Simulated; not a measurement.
# Ti2Na2S4Zn2F4, a composed functional: a self-consistent calculation at fixed positions

Program: an electronic-structure code (development build), plane waves with its own PAW datasets. The cell is a stack of two films. It was generated, and needn't be a real material.

## Input

Lengths are in Å, energies in eV and positions fractional. Keys for the starting density, mixing and convergence are left out.

```yaml
crystal:
  lattice:
    - [3.294499, 0.044673, 0.02121]
    - [0.080177, 5.976133, -0.114707]
    - [0.074389, -0.224157, 11.559807]
  atoms:
    - { symbol: Ti, position: [0.494884, 0.570777, 0.071477], spin: 1.0 }
    - { symbol: Ti, position: [0.979588, 0.692209, 0.381735], spin: 1.0 }
    - { symbol: Na, position: [0.988309, 0.074969, 0.076599] }
    - { symbol: Na, position: [0.479789, 0.185444, 0.384319] }
    - { symbol: S, position: [0.979451, 0.441812, 0.212965] }
    - { symbol: S, position: [0.483792, 0.567214, 0.532515] }
    - { symbol: S, position: [0.496048, 0.817065, 0.247958] }
    - { symbol: S, position: [0.994649, 0.922066, 0.563473] }
    - { symbol: Zn, position: [0.34297, 0.097505, 0.859199] }
    - { symbol: Zn, position: [0.849739, 0.601667, 0.704867] }
    - { symbol: F, position: [0.371721, 0.397104, 0.950205] }
    - { symbol: F, position: [0.886198, 0.299171, 0.798095] }
    - { symbol: F, position: [0.319295, 0.790871, 0.763844] }
    - { symbol: F, position: [0.84543, 0.901646, 0.917105] }
kpoints:
  mp_grid: { grid: [6, 3, 2], shift: [0.0, 0.0, 0.5] }
magnetization:
  spin_polarized: true
scf:
  occupations: { method: fermi_dirac }
hamiltonian:
  pseudopotentials: { kind: paw }
  xc:
    exchange: { pbe: { weight: 1.0, kappa: 0.858, mu: 0.1436 } }
    correlation: pbe
basis:
  ecutwfc: 420
```

## Result

- Free energy: -21235.2912 eV per cell, -1516.8065 eV per atom (its zero depends on the PAW datasets)
- Energy extrapolated to zero smearing: -21235.1739 eV per cell
- Valence electrons: 118
- k-points at the start of the run: 18
- Spin: collinear
- Total spin moment of the cell: about 1.9 μB

Electrons near each atom are the smooth valence density's integral over a sphere (radii in Å: Ti 1.40, Na 1.40, S 1.32, Zn 1.40, F 0.96). The spheres may overlap, only waves up to 11 Å⁻¹ are summed, and the values aren't ionic charges. The spin moments are the program's own, from other spheres that don't overlap.

| Atom | Electrons | Spin moment, μB |
|---|---|---|
| Ti 1 | 11.40 | 0.65 |
| Ti 2 | 11.11 | 0.31 |
| Na 3 | 8.43 | 0.01 |
| Na 4 | 8.32 | 0.00 |
| S 5 | 5.47 | -0.02 |
| S 6 | 5.34 | -0.01 |
| S 7 | 5.51 | -0.01 |
| S 8 | 5.18 | -0.01 |
| Zn 9 | 11.23 | 0.00 |
| Zn 10 | 11.17 | 0.00 |
| F 11 | 6.77 | 0.00 |
| F 12 | 6.67 | 0.00 |
| F 13 | 6.70 | 0.00 |
| F 14 | 6.67 | 0.01 |

Long-wave Fourier components of the smooth valence density, as its integral over the cell times exp(-iG·r), in electrons:

| h k l | d, Å | Re | Im |
|---|---|---|---|
| 0 0 1 | 11.553 | 12.9 | 8.66 |
| 0 1 0 | 5.971 | -5.20 | 10.2 |
| 0 0 2 | 5.776 | -2.99 | 14.8 |
| 0 1 -1 | 5.391 | 4.03 | -15.6 |
| 0 1 1 | 5.222 | 5.42 | -8.68 |
| 0 1 -2 | 4.235 | -6.78 | -19.1 |
| 0 1 2 | 4.073 | 13.0 | 8.49 |
| 0 0 3 | 3.851 | 1.18 | -16.6 |
| 0 1 -3 | 3.295 | -15.0 | 0.09 |
| 1 0 0 | 3.293 | 1.50 | -0.50 |
| 0 1 3 | 3.180 | -6.76 | 18.6 |
| 1 0 1 | 3.179 | -4.87 | -1.82 |
| 1 0 -1 | 3.156 | -4.50 | -8.73 |
| 0 2 0 | 2.986 | 1.19 | -16.2 |

This state isn't known to be the ground state.
